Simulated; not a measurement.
# O2Pd2, r2SCAN with spin-orbit coupling: a self-consistent calculation at fixed positions

Program: an electronic-structure code (development build), plane waves with its own PAW datasets. The cell is strained, with displaced atoms. It was generated, and needn't be a real material.

## Input

Lengths are in Å, energies in eV and positions fractional. Keys for the starting density, mixing and convergence are left out.

```yaml
crystal:
  lattice:
    - [3.062736, 0.000396, -0.00186]
    - [0.000396, 3.053618, -0.00513]
    - [-0.00327, -0.00902, 5.371438]
  atoms:
    - { symbol: O, position: [0.980752, 0.966122, 0.225431] }
    - { symbol: O, position: [0.986613, 0.973612, 0.766232] }
    - { symbol: Pd, position: [0.512308, 0.010221, 0.000387], spin: 1, spin_axis: [-0.00061, -0.00168, 1.0] }
    - { symbol: Pd, position: [0.040529, 0.514938, 0.497106], spin: 1, spin_axis: [-0.00061, -0.00168, 1.0] }
kpoints:
  mp_grid: { grid: [6, 6, 4], shift: [0.0, 0.0, 0.5] }
magnetization:
  noncollinear: true
  spin_orbit: true
scf:
  occupations: { method: fermi_dirac }
hamiltonian:
  pseudopotentials: { kind: paw_fr }
  xc: r2scan
basis:
  ecutwfc: 500
```

## Result

- Free energy: -15090.5030 eV per cell, -3772.6258 eV per atom (its zero depends on the PAW datasets)
- Energy extrapolated to zero smearing: -15090.4862 eV per cell
- Valence electrons: 48
- k-points at the start of the run: 144
- Spin: spinor wavefunctions, with every site's spin moment under 0.01 μB

Electrons near each atom are the smooth valence density's integral over a sphere (radii in Å: O 0.95, Pd 1.40). The spheres may overlap, only waves up to 11 Å⁻¹ are summed, and the values aren't ionic charges.

| Atom | Electrons |
|---|---|
| O 1 | 5.74 |
| O 2 | 5.72 |
| Pd 3 | 17.84 |
| Pd 4 | 17.34 |

Long-wave Fourier components of the smooth valence density, as the integral over the cell of the density times exp(-iG·r), in electrons:

| h k l | d, Å | Re | Im |
|---|---|---|---|
| 0 0 1 | 5.371 | 1.38 | -0.28 |
| 1 0 0 | 3.063 | 8.38 | -1.10 |
| 0 1 0 | 3.054 | 8.55 | 2.04 |
| 0 0 2 | 2.686 | 13.3 | -0.08 |
| 1 0 -1 | 2.662 | -19.6 | 3.63 |
| 1 0 1 | 2.659 | -19.4 | 3.39 |
| 0 1 -1 | 2.659 | 21.6 | -1.67 |
| 0 1 1 | 2.651 | 21.9 | -1.21 |
| 1 1 0 | 2.163 | -9.58 | 5.87 |
| 1 -1 0 | 2.162 | -9.87 | 0.86 |
| 1 0 -2 | 2.021 | -6.30 | -1.90 |
| 0 1 -2 | 2.020 | -5.95 | -0.23 |
| 1 0 2 | 2.018 | -6.03 | -1.90 |
| 0 1 2 | 2.013 | -5.80 | -1.45 |

This state isn't known to be the ground state.
